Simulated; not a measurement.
# Ni4B4O12, PBE: a self-consistent calculation at fixed positions

Program: an electronic-structure code (development build), plane waves with its own PAW datasets. The cell is a known structure type with other elements put in, at an estimated volume. It was generated, and needn't be a real material.

## Input

Lengths are in Å, energies in eV and positions fractional. Keys for the starting density, mixing and convergence are left out.

```yaml
crystal:
  lattice:
    - [2.20140841, 3.81295659, 0.0]
    - [6.60422523, -3.81295659, 0.0]
    - [-2.20140841, 1.27098587, 4.5190763]
  atoms:
    - { symbol: Ni, position: [0.0, 0.0, 0.0] }
    - { symbol: Ni, position: [0.5, 0.5, 0.0] }
    - { symbol: Ni, position: [0.0, 0.5, 0.5] }
    - { symbol: Ni, position: [0.5, 0.0, 0.5] }
    - { symbol: B, position: [0.0, 0.25, 0.75] }
    - { symbol: B, position: [0.5, 0.75, 0.75] }
    - { symbol: B, position: [0.0, 0.75, 0.25] }
    - { symbol: B, position: [0.5, 0.25, 0.25] }
    - { symbol: O, position: [0.34548, 0.59548, 0.75] }
    - { symbol: O, position: [0.84548, 0.09548, 0.75] }
    - { symbol: O, position: [0.34548, 0.90452, 0.75] }
    - { symbol: O, position: [0.84548, 0.40452, 0.75] }
    - { symbol: O, position: [0.30904, 0.25, 0.75] }
    - { symbol: O, position: [0.80904, 0.75, 0.75] }
    - { symbol: O, position: [0.15452, 0.90452, 0.25] }
    - { symbol: O, position: [0.65452, 0.40452, 0.25] }
    - { symbol: O, position: [0.15452, 0.59548, 0.25] }
    - { symbol: O, position: [0.65452, 0.09548, 0.25] }
    - { symbol: O, position: [0.19096, 0.25, 0.25] }
    - { symbol: O, position: [0.69096, 0.75, 0.25] }
kpoints:
  mp_grid: { grid: [4, 3, 4], shift: [0.5, 0.5, 0.0] }
magnetization:
  spin_polarized: true
scf:
  occupations: { method: fermi_dirac, width: 0.0702 }
hamiltonian:
  pseudopotentials: { kind: paw }
  xc: pbe
total_charge: -1
basis:
  ecutwfc: 420
```

## Result

- Free energy: -30779.2721 eV per cell, -1538.9636 eV per atom (its zero depends on the PAW datasets)
- Energy extrapolated to zero smearing: -30779.2431 eV per cell
- Valence electrons: 157
- k-points at the start of the run: 24 (the crystal's symmetry wasn't imposed)
- Spin: collinear
- Total spin moment of the cell: about 5.0 μB

Electrons near each atom are the smooth valence density's integral over a sphere (radii in Å: Ni 1.38, B 1.15, O 0.95). The spheres may overlap, only waves up to 11 Å⁻¹ are summed, and the values aren't ionic charges. The spin moments are the program's own, from other spheres that don't overlap.

| Atom | Electrons | Spin moment, μB |
|---|---|---|
| Ni 1 | 18.87 | 0.99 |
| Ni 2 | 18.87 | 0.99 |
| Ni 3 | 18.87 | 0.99 |
| Ni 4 | 18.87 | 0.99 |
| B 5 | 5.60 | 0.01 |
| B 6 | 5.60 | 0.01 |
| B 7 | 5.60 | 0.01 |
| B 8 | 5.60 | 0.01 |
| O 9 | 5.96 | 0.06 |
| O 10 | 5.96 | 0.06 |
| O 11 | 5.96 | 0.06 |
| O 12 | 5.96 | 0.06 |
| O 13 | 5.96 | 0.06 |
| O 14 | 5.96 | 0.06 |
| O 15 | 5.96 | 0.06 |
| O 16 | 5.96 | 0.06 |
| O 17 | 5.96 | 0.06 |
| O 18 | 5.96 | 0.06 |
| O 19 | 5.96 | 0.06 |
| O 20 | 5.96 | 0.06 |

Long-wave Fourier components of the smooth valence density, as its integral over the cell times exp(-iG·r), in electrons:

| h k l | d, Å | Re | Im |
|---|---|---|---|
| 1 -1 1 | 3.323 | 45.4 | 0.00 |
| 0 2 0 | 3.323 | 45.4 | 0.00 |
| 1 1 -1 | 3.323 | 45.4 | 0.00 |
| 1 -1 -1 | 2.533 | 57.1 | 0.00 |
| 0 2 -2 | 2.533 | 57.1 | 0.00 |
| 1 1 1 | 2.533 | 57.1 | 0.00 |
| 0 0 2 | 2.260 | 0.31 | 0.00 |
| 1 -3 1 | 2.201 | 27.3 | 0.00 |
| 2 0 0 | 2.201 | 27.3 | 0.00 |
| 1 3 -1 | 2.201 | 27.3 | 0.00 |
| 1 -3 2 | 1.979 | 30.7 | 0.00 |
| 2 0 1 | 1.979 | -30.7 | 0.00 |
| 1 -3 0 | 1.979 | -30.7 | 0.00 |
| 2 0 -1 | 1.979 | 30.7 | 0.00 |

This state isn't known to be the ground state.
